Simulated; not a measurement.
# CeCuGe3, PBE +U: a self-consistent calculation at fixed positions

Program: an electronic-structure code (development build), plane waves with its own PAW datasets. The cell is a known structure type with other elements put in, then strained and with its atoms displaced. It was generated, and needn't be a real material.

## Input

Lengths are in Å, energies in eV and positions fractional. Keys for the starting density, mixing and convergence are left out.

```yaml
crystal:
  lattice:
    - [-0.148625, 4.234284, -0.021913]
    - [4.171378, -0.148625, -0.021976]
    - [2.03837, 2.069745, -5.325133]
  atoms:
    - { symbol: Ce, position: [0.128858, 0.158288, 0.750168], spin: 1.0 }
    - { symbol: Cu, position: [0.545406, 0.513787, 0.945234], spin: 1.0 }
    - { symbol: Ge, position: [0.898996, 0.372863, 0.186725] }
    - { symbol: Ge, position: [0.351689, 0.780246, 0.243364] }
    - { symbol: Ge, position: [0.76953, 0.679716, 0.500675] }
kpoints:
  mp_grid: { grid: [5, 5, 4], shift: [0.5, 0.0, 0.0] }
magnetization:
  spin_polarized: true
scf:
  occupations: { method: methfessel_paxton, width: 0.0221 }
hamiltonian:
  pseudopotentials: { kind: paw }
  xc: pbe
  hubbard:
    projectors: all-electron-ortho-atomic
    sites:
      - { species: Ce, l: f, u: 4.86, j: 0.91 }
      - { species: Cu, l: d, u: 6.72, j: 0.97 }
basis:
  ecutwfc: 420
```

## Result

- Free energy: -26084.8158 eV per cell, -5216.9632 eV per atom (its zero depends on the PAW datasets)
- Energy extrapolated to zero smearing: -26084.8158 eV per cell
- Valence electrons: 73
- k-points at the start of the run: 51
- Spin: collinear
- Total spin moment of the cell: about 1.2 μB

Electrons near each atom are the smooth valence density's integral over a sphere (radii in Å: Ce 1.40, Cu 1.40, Ge 1.40). The spheres may overlap, only waves up to 11 Å⁻¹ are summed, and the values aren't ionic charges. The spin moments are the program's own, from other spheres that don't overlap.

| Atom | Electrons | Spin moment, μB |
|---|---|---|
| Ce 1 | 9.39 | 1.02 |
| Cu 2 | 18.89 | 0.01 |
| Ge 3 | 13.07 | 0.01 |
| Ge 4 | 13.10 | 0.00 |
| Ge 5 | 13.23 | 0.01 |

Long-wave Fourier components of the smooth valence density, as its integral over the cell times exp(-iG·r), in electrons:

| h k l | d, Å | Re | Im |
|---|---|---|---|
| 0 0 1 | 5.303 | 9.37 | -8.95 |
| 1 0 1 | 3.941 | -12.4 | -6.80 |
| 1 0 0 | 3.911 | -7.30 | 8.41 |
| 0 1 1 | 3.890 | -4.75 | -8.18 |
| 0 1 0 | 3.861 | -22.8 | 8.75 |
| 1 -1 0 | 3.077 | 8.95 | -1.40 |
| 1 1 1 | 2.866 | 11.5 | -7.58 |
| 1 0 2 | 2.726 | -10.7 | 5.08 |
| 0 1 2 | 2.709 | -18.5 | 3.61 |
| 1 0 -1 | 2.697 | -10.0 | -0.32 |
| 0 1 -1 | 2.680 | -16.9 | -10.6 |
| 1 -1 -1 | 2.661 | -4.19 | -21.4 |
| 1 -1 1 | 2.661 | 6.86 | 27.4 |
| 0 0 2 | 2.651 | 0.84 | 1.57 |

This state isn't known to be the ground state. An open f shell has many self-consistent states, and a run often ends in a higher one.
